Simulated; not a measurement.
# InPrAg2, PBE: a self-consistent calculation at fixed positions

Program: an electronic-structure code (development build), plane waves with its own PAW datasets. The cell matches entry 1509648 of the Crystallography Open Database, at 1.002 times its volume per atom.

## Input

Lengths are in Å, energies in eV and positions fractional. Keys for the starting density, mixing and convergence are left out.

```yaml
crystal:
  lattice:
    - [0.0, 3.53945, 3.53945]
    - [3.53945, 0.0, 3.53945]
    - [3.53945, 3.53945, 0.0]
  atoms:
    - { symbol: In, position: [0.0, 0.0, 0.0] }
    - { symbol: Pr, position: [0.5, 0.5, 0.5] }
    - { symbol: Ag, position: [0.25, 0.25, 0.25] }
    - { symbol: Ag, position: [0.75, 0.75, 0.75] }
kpoints:
  mp_grid: { grid: [5, 5, 5], shift: [0.0, 0.0, 0.0] }
magnetization:
  spin_polarized: false
scf:
  occupations: { method: fermi_dirac, width: 0.0529 }
  lower_state_search: "off"
hamiltonian:
  pseudopotentials: { kind: paw }
  xc: pbe
basis:
  ecutwfc: 420
```

## Result

- Free energy: -27714.0492 eV per cell, -6928.5123 eV per atom (its zero depends on the PAW datasets)
- Energy extrapolated to zero smearing: -27713.9718 eV per cell
- Valence electrons: 64
- k-points at the start of the run: 10
- Spin: not polarised

Electrons near each atom are the smooth valence density's integral over a sphere (radii in Å: In 1.40, Pr 1.40, Ag 1.40). The spheres may overlap, only waves up to 11 Å⁻¹ are summed, and the values aren't ionic charges.

| Atom | Electrons |
|---|---|
| In 1 | 11.46 |
| Pr 2 | 10.45 |
| Ag 3 | 18.12 |
| Ag 4 | 18.12 |

Long-wave Fourier components of the smooth valence density, as its integral over the cell times exp(-iG·r), in electrons:

| h k l | d, Å | Re | Im |
|---|---|---|---|
| 0 0 1 | 4.087 | 1.54 | 0.00 |
| 0 1 0 | 4.087 | 1.54 | 0.00 |
| 1 0 0 | 4.087 | 1.54 | 0.00 |
| 1 1 1 | 4.087 | 1.54 | 0.00 |
| 0 1 1 | 3.539 | -12.6 | 0.00 |
| 1 0 1 | 3.539 | -12.6 | 0.00 |
| 1 1 0 | 3.539 | -12.6 | 0.00 |
| 0 1 -1 | 2.503 | 32.0 | 0.00 |
| 1 0 -1 | 2.503 | 32.0 | 0.00 |
| 1 1 2 | 2.503 | 32.0 | 0.00 |
| 1 -1 0 | 2.503 | 32.0 | 0.00 |
| 1 2 1 | 2.503 | 32.0 | 0.00 |
| 2 1 1 | 2.503 | 32.0 | 0.00 |
| 0 1 2 | 2.134 | 2.26 | 0.00 |

This state isn't known to be the ground state.
